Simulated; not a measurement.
# Si2S2Hf2, PBE: a self-consistent calculation at fixed positions

Program: an electronic-structure code (development build), plane waves with its own PAW datasets. The cell is strained, with displaced atoms. It was generated, and needn't be a real material.

## Input

Lengths are in Å, energies in eV and positions fractional. Keys for the starting density, mixing and convergence are left out.

```yaml
crystal:
  lattice:
    - [3.452875, 0.007229, -0.00548]
    - [0.007229, 3.493183, 0.04951]
    - [-0.012454, 0.112523, 7.980007]
  atoms:
    - { symbol: Si, position: [0.016174, 0.035121, 0.002039] }
    - { symbol: Si, position: [0.480954, 0.420615, 0.02369] }
    - { symbol: S, position: [0.054851, 0.478135, 0.600201] }
    - { symbol: S, position: [0.452754, 0.944251, 0.380435] }
    - { symbol: Hf, position: [0.984362, 0.443517, 0.259342] }
    - { symbol: Hf, position: [0.485936, 0.99779, 0.715716] }
kpoints:
  mp_grid: { grid: [5, 5, 3], shift: [0.5, 0.5, 0.5] }
magnetization:
  spin_polarized: false
scf:
  occupations: { method: fermi_dirac }
  lower_state_search: "off"
hamiltonian:
  pseudopotentials: { kind: paw }
  xc: pbe
basis:
  ecutwfc: 420
```

## Result

- Free energy: -34523.3418 eV per cell, -5753.8903 eV per atom (its zero depends on the PAW datasets)
- Energy extrapolated to zero smearing: -34523.3192 eV per cell
- Valence electrons: 72
- k-points at the start of the run: 38
- Spin: not polarised

Electrons near each atom are the smooth valence density's integral over a sphere (radii in Å: Si 1.40, S 1.32, Hf 1.40). The spheres may overlap, only waves up to 11 Å⁻¹ are summed, and the values aren't ionic charges.

| Atom | Electrons |
|---|---|
| Si 1 | 3.94 |
| Si 2 | 3.99 |
| S 3 | 5.61 |
| S 4 | 5.57 |
| Hf 5 | 24.29 |
| Hf 6 | 24.07 |

Long-wave Fourier components of the smooth valence density, as the integral over the cell of the density times exp(-iG·r), in electrons:

| h k l | d, Å | Re | Im |
|---|---|---|---|
| 0 0 1 | 7.978 | -8.08 | -1.58 |
| 0 0 2 | 3.989 | -33.3 | -6.58 |
| 0 1 0 | 3.492 | 1.12 | -6.89 |
| 1 0 0 | 3.453 | 0.00 | -2.27 |
| 0 1 1 | 3.233 | -8.17 | 30.3 |
| 1 0 -1 | 3.172 | -0.68 | 33.1 |
| 0 1 -1 | 3.166 | 3.28 | -32.1 |
| 1 0 1 | 3.165 | 5.95 | -30.4 |
| 0 1 2 | 2.665 | -0.43 | 0.51 |
| 0 0 3 | 2.659 | 15.6 | 2.96 |
| 1 0 -2 | 2.615 | 0.00 | -5.45 |
| 1 0 2 | 2.606 | -1.74 | 4.10 |
| 0 1 -2 | 2.591 | 0.38 | 8.98 |
| 1 1 0 | 2.461 | -30.5 | -8.64 |

This state isn't known to be the ground state.
